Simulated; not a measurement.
# AuBa2H, PBE: a self-consistent calculation at fixed positions

Program: an electronic-structure code (development build), plane waves with its own PAW datasets. The cell is a crystal's, with a point defect. It was generated, and needn't be a real material.

## Input

Lengths are in Å, energies in eV and positions fractional. Keys for the starting density, mixing and convergence are left out.

```yaml
crystal:
  lattice:
    - [4.198797, 0.047895, 0.04983]
    - [-2.05792, 3.634059, 0.024054]
    - [0.056896, -2.342727, 7.37836]
  atoms:
    - { symbol: Au, position: [0.489309, 0.994668, 0.507175] }
    - { symbol: Ba, position: [0.252224, 0.465219, 0.726911] }
    - { symbol: Ba, position: [0.758327, 0.571026, 0.289974] }
    - { symbol: H, position: [0.005983, 0.994046, 0.007848] }
kpoints:
  mp_grid: { grid: [5, 5, 3], shift: [0.5, 0.0, 0.0] }
magnetization:
  spin_polarized: false
scf:
  occupations: { method: fermi_dirac }
  lower_state_search: "off"
hamiltonian:
  pseudopotentials: { kind: paw }
  xc: pbe
basis:
  ecutwfc: 420
```

## Result

- Free energy: -25064.8045 eV per cell, -6266.2011 eV per atom (its zero depends on the PAW datasets)
- Energy extrapolated to zero smearing: -25064.7817 eV per cell
- Valence electrons: 40
- k-points at the start of the run: 38
- Spin: not polarised

Electrons near each atom are the smooth valence density's integral over a sphere (radii in Å: Au 1.40, Ba 1.40, H 0.66). The spheres may overlap, only waves up to 11 Å⁻¹ are summed, and the values aren't ionic charges.

| Atom | Electrons |
|---|---|
| Au 1 | 18.12 |
| Ba 2 | 7.48 |
| Ba 3 | 7.49 |
| H 4 | 0.57 |

Long-wave Fourier components of the smooth valence density, as the integral over the cell of the density times exp(-iG·r), in electrons:

| h k l | d, Å | Re | Im |
|---|---|---|---|
| 0 0 1 | 7.408 | -19.7 | 0.91 |
| 0 0 2 | 3.704 | 5.88 | -0.40 |
| 1 0 0 | 3.646 | -12.4 | -0.95 |
| 0 1 -1 | 3.593 | -13.7 | -0.91 |
| 1 -1 0 | 3.555 | -9.73 | -0.30 |
| 0 1 0 | 3.500 | 5.88 | 1.42 |
| 1 0 -1 | 3.456 | 5.45 | 1.31 |
| 1 -1 1 | 3.437 | 5.46 | -0.50 |
| 1 0 1 | 3.113 | 20.0 | -0.41 |
| 0 1 -2 | 3.018 | 19.4 | 1.52 |
| 1 -1 -1 | 3.015 | 18.5 | 1.71 |
| 0 1 1 | 2.860 | -7.32 | -0.40 |
| 1 -1 2 | 2.809 | -9.80 | 0.48 |
| 1 0 -2 | 2.788 | -7.90 | -1.51 |

This state isn't known to be the ground state.
